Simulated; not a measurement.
# Ir3Mn9N3, r2SCAN: a self-consistent calculation at fixed positions

Program: an electronic-structure code (development build), plane waves with its own PAW datasets. The cell is a slab in vacuum. It was generated, and needn't be a real material.

## Input

Lengths are in Å, energies in eV and positions fractional. Keys for the starting density, mixing and convergence are left out.

```yaml
crystal:
  lattice:
    - [3.905725, 0.0, 0.0]
    - [-0.037994, -3.875635, 0.0]
    - [0.0, 0.0, 27.09947166]
  atoms:
    - { symbol: Ir, position: [0.053988, 0.942953, 0.39374502] }
    - { symbol: Ir, position: [0.991866, 0.022647, 0.54449403] }
    - { symbol: Ir, position: [0.997559, 0.961635, 0.68634075] }
    - { symbol: Mn, position: [0.934579, 0.488035, 0.31365925] }
    - { symbol: Mn, position: [0.97427, 0.473174, 0.47154106] }
    - { symbol: Mn, position: [0.985047, 0.445564, 0.61835145] }
    - { symbol: Mn, position: [0.474958, 0.521173, 0.39396766] }
    - { symbol: Mn, position: [0.509264, 0.475764, 0.54500655] }
    - { symbol: Mn, position: [0.502063, 0.480051, 0.68316975] }
    - { symbol: Mn, position: [0.511221, 0.926374, 0.31507623] }
    - { symbol: Mn, position: [0.490565, 0.997277, 0.46953735] }
    - { symbol: Mn, position: [0.490568, 0.982167, 0.61979625] }
    - { symbol: "N", position: [0.518851, 0.497965, 0.31804237] }
    - { symbol: "N", position: [0.455204, 0.550663, 0.46658049] }
    - { symbol: "N", position: [0.532297, 0.460609, 0.61359032] }
kpoints:
  mp_grid: { grid: [5, 5, 1], shift: [0.0, 0.0, 0.0] }
magnetization:
  spin_polarized: false
scf:
  occupations: { method: fermi_dirac }
  lower_state_search: "off"
hamiltonian:
  pseudopotentials: { kind: paw }
  xc: r2scan
efield:
  axis: 3
  dipole_correction: true
basis:
  ecutwfc: 500
```

## Result

- Free energy: -72124.4122 eV per cell, -4808.2941 eV per atom (its zero depends on the PAW datasets)
- Energy extrapolated to zero smearing: -72123.9645 eV per cell
- Valence electrons: 201
- k-points at the start of the run: 13
- Spin: not polarised

Electrons near each atom are the smooth valence density's integral over a sphere (radii in Å: Ir 1.40, Mn 1.40, N 1.02). The spheres may overlap, only waves up to 11 Å⁻¹ are summed, and the values aren't ionic charges.

| Atom | Electrons |
|---|---|
| Ir 1 | 15.87 |
| Ir 2 | 15.90 |
| Ir 3 | 15.79 |
| Mn 4 | 15.22 |
| Mn 5 | 14.89 |
| Mn 6 | 15.26 |
| Mn 7 | 14.91 |
| Mn 8 | 14.94 |
| Mn 9 | 14.70 |
| Mn 10 | 15.19 |
| Mn 11 | 15.17 |
| Mn 12 | 15.12 |
| N 13 | 5.39 |
| N 14 | 5.18 |
| N 15 | 5.32 |

Long-wave Fourier components of the smooth valence density, as its integral over the cell times exp(-iG·r), in electrons:

| h k l | d, Å | Re | Im |
|---|---|---|---|
| 0 0 1 | 27.099 | -142 | 3.39 |
| 0 0 2 | 13.550 | 23.7 | -5.64 |
| 0 0 3 | 9.033 | 44.6 | 4.78 |
| 0 0 4 | 6.775 | -25.5 | 0.48 |
| 0 0 5 | 5.420 | -21.6 | -7.93 |
| 0 0 6 | 4.517 | 27.9 | 11.9 |
| 1 0 0 | 3.905 | -11.8 | 3.17 |
| 0 1 0 | 3.876 | -11.4 | 4.01 |
| 0 0 7 | 3.871 | 4.61 | -7.92 |
| 1 0 1 | 3.866 | 8.89 | 3.14 |
| 1 0 -1 | 3.866 | 8.01 | -3.51 |
| 0 1 1 | 3.837 | 17.6 | 3.50 |
| 0 1 -1 | 3.837 | -1.77 | -3.97 |
| 1 0 2 | 3.753 | 2.42 | -6.33 |

This state isn't known to be the ground state.
